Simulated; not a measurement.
# Ag4Na3HfO4, PBE: a self-consistent calculation at fixed positions

Program: an electronic-structure code (development build), plane waves with its own PAW datasets. The cell is a crystal's, with a point defect. It was generated, and needn't be a real material.

## Input

Lengths are in Å, energies in eV and positions fractional. Keys for the starting density, mixing and convergence are left out.

```yaml
crystal:
  lattice:
    - [0.023776, 0.004247, 4.872067]
    - [4.626141, -4.495378, 2.456168]
    - [4.716461, 4.609474, -2.407143]
  atoms:
    - { symbol: Ag, position: [0.10704, 0.017253, 0.308629] }
    - { symbol: Ag, position: [0.166846, 0.686112, 0.973099] }
    - { symbol: Ag, position: [0.892191, 0.016775, 0.695649] }
    - { symbol: Ag, position: [0.867078, 0.301639, 0.994868] }
    - { symbol: Na, position: [0.494715, 0.652765, 0.683746] }
    - { symbol: Hf, position: [0.209722, 0.316429, 0.662733] }
    - { symbol: Na, position: [0.494079, 0.340724, 0.326992] }
    - { symbol: Na, position: [0.831325, 0.679026, 0.330805] }
    - { symbol: O, position: [0.004383, 0.302967, 0.356255] }
    - { symbol: O, position: [0.343295, 0.710067, 0.343212] }
    - { symbol: O, position: [0.994599, 0.682887, 0.683514] }
    - { symbol: O, position: [0.691672, 0.278398, 0.665601] }
kpoints:
  mp_grid: { grid: [4, 3, 3], shift: [0.0, 0.5, 0.0] }
magnetization:
  spin_polarized: false
scf:
  occupations: { method: fermi_dirac }
  lower_state_search: "off"
hamiltonian:
  pseudopotentials: { kind: paw }
  xc: pbe
basis:
  ecutwfc: 420
```

## Result

- Free energy: -52808.9573 eV per cell, -4400.7464 eV per atom (its zero depends on the PAW datasets)
- Energy extrapolated to zero smearing: -52808.8878 eV per cell
- Valence electrons: 153
- k-points at the start of the run: 19
- Spin: not polarised

Electrons near each atom are the smooth valence density's integral over a sphere (radii in Å: Ag 1.40, Na 1.40, Hf 1.40, O 0.95). The spheres may overlap, only waves up to 11 Å⁻¹ are summed, and the values aren't ionic charges.

| Atom | Electrons |
|---|---|
| Ag 1 | 18.49 |
| Ag 2 | 18.22 |
| Ag 3 | 18.81 |
| Ag 4 | 18.07 |
| Na 5 | 8.46 |
| Hf 6 | 23.84 |
| Na 7 | 8.44 |
| Na 8 | 8.39 |
| O 9 | 5.74 |
| O 10 | 5.57 |
| O 11 | 5.66 |
| O 12 | 5.86 |

Long-wave Fourier components of the smooth valence density, as its integral over the cell times exp(-iG·r), in electrons:

| h k l | d, Å | Re | Im |
|---|---|---|---|
| 0 0 1 | 6.603 | -12.9 | 17.5 |
| 0 1 0 | 6.441 | -6.77 | -18.4 |
| 0 1 1 | 4.670 | 0.75 | 2.42 |
| 0 1 -1 | 4.553 | -18.5 | 14.5 |
| 1 1 0 | 4.338 | 26.9 | -0.35 |
| 1 0 -1 | 4.302 | 10.1 | 1.83 |
| 1 0 0 | 4.299 | 41.3 | -15.5 |
| 1 1 -1 | 4.293 | 36.9 | 5.68 |
| 0 0 2 | 3.301 | -22.9 | -2.48 |
| 0 2 0 | 3.221 | -30.6 | -0.63 |
| 1 1 1 | 3.196 | -4.31 | -6.70 |
| 1 0 -2 | 3.165 | 0.88 | 1.47 |
| 1 0 1 | 3.161 | 6.74 | 8.41 |
| 1 2 0 | 3.156 | 5.78 | 4.83 |

This state isn't known to be the ground state.
